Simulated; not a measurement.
# Lu4I4O4, a composed functional: a self-consistent calculation at fixed positions

Program: an electronic-structure code (development build), plane waves with its own PAW datasets. The cell is strained, with displaced atoms. It was generated, and needn't be a real material.

## Input

Lengths are in Å, energies in eV and positions fractional. Keys for the starting density, mixing and convergence are left out.

```yaml
crystal:
  lattice:
    - [8.008822, 0.16572, 0.079581]
    - [0.08286, 3.938923, -0.002224]
    - [4.099172, 0.077563, 9.251352]
  atoms:
    - { symbol: Lu, position: [0.184415, 0.720984, 0.370441] }
    - { symbol: Lu, position: [0.654771, 0.733167, 0.399948] }
    - { symbol: Lu, position: [0.308104, 0.25793, 0.612876] }
    - { symbol: Lu, position: [0.812608, 0.214233, 0.614904] }
    - { symbol: I, position: [0.042944, 0.26479, 0.184458] }
    - { symbol: I, position: [0.528453, 0.267727, 0.162541] }
    - { symbol: I, position: [0.482939, 0.737266, 0.816707] }
    - { symbol: I, position: [0.96521, 0.738199, 0.812466] }
    - { symbol: O, position: [0.133123, 0.252447, 0.508617] }
    - { symbol: O, position: [0.624445, 0.237469, 0.510984] }
    - { symbol: O, position: [0.389491, 0.710855, 0.50979] }
    - { symbol: O, position: [0.870083, 0.726144, 0.508288] }
kpoints:
  mp_grid: { grid: [3, 5, 2], shift: [0.5, 0.0, 0.5] }
magnetization:
  spin_polarized: false
scf:
  occupations: { method: fermi_dirac }
  lower_state_search: "off"
hamiltonian:
  pseudopotentials: { kind: paw }
  xc: { exchange: { rpw86: 0.7, slater: 0.3 }, correlation: lda }
basis:
  ecutwfc: 420
```

## Result

- Free energy: -91566.4272 eV per cell, -7630.5356 eV per atom (its zero depends on the PAW datasets)
- Energy extrapolated to zero smearing: -91566.4272 eV per cell
- Valence electrons: 192
- k-points at the start of the run: 15
- Spin: not polarised

Electrons near each atom are the smooth valence density's integral over a sphere (radii in Å: Lu 1.40, I 1.40, O 0.95). The spheres may overlap, only waves up to 11 Å⁻¹ are summed, and the values aren't ionic charges.

| Atom | Electrons |
|---|---|
| Lu 1 | 22.76 |
| Lu 2 | 23.14 |
| Lu 3 | 23.11 |
| Lu 4 | 22.98 |
| I 5 | 15.16 |
| I 6 | 15.14 |
| I 7 | 15.18 |
| I 8 | 15.18 |
| O 9 | 5.77 |
| O 10 | 5.79 |
| O 11 | 5.86 |
| O 12 | 5.76 |

Long-wave Fourier components of the smooth valence density, as its integral over the cell times exp(-iG·r), in electrons:

| h k l | d, Å | Re | Im |
|---|---|---|---|
| 0 0 1 | 9.210 | -67.1 | 2.49 |
| 1 0 1 | 7.395 | -5.24 | -0.03 |
| 1 0 0 | 7.286 | -4.41 | -1.65 |
| 1 0 2 | 4.920 | -7.01 | 4.97 |
| 1 0 -1 | 4.824 | 8.46 | -0.93 |
| 0 0 2 | 4.605 | -0.86 | -5.55 |
| 2 0 1 | 4.001 | 0.25 | -0.31 |
| 0 1 0 | 3.936 | -8.41 | -0.05 |
| 2 0 2 | 3.697 | 10.3 | 6.43 |
| 2 0 0 | 3.643 | -3.61 | -8.19 |
| 0 1 -1 | 3.622 | -5.33 | -7.31 |
| 0 1 1 | 3.617 | 8.07 | 5.13 |
| 1 1 1 | 3.531 | -2.32 | -2.08 |
| 1 1 0 | 3.521 | -0.06 | 3.16 |

This state isn't known to be the ground state.
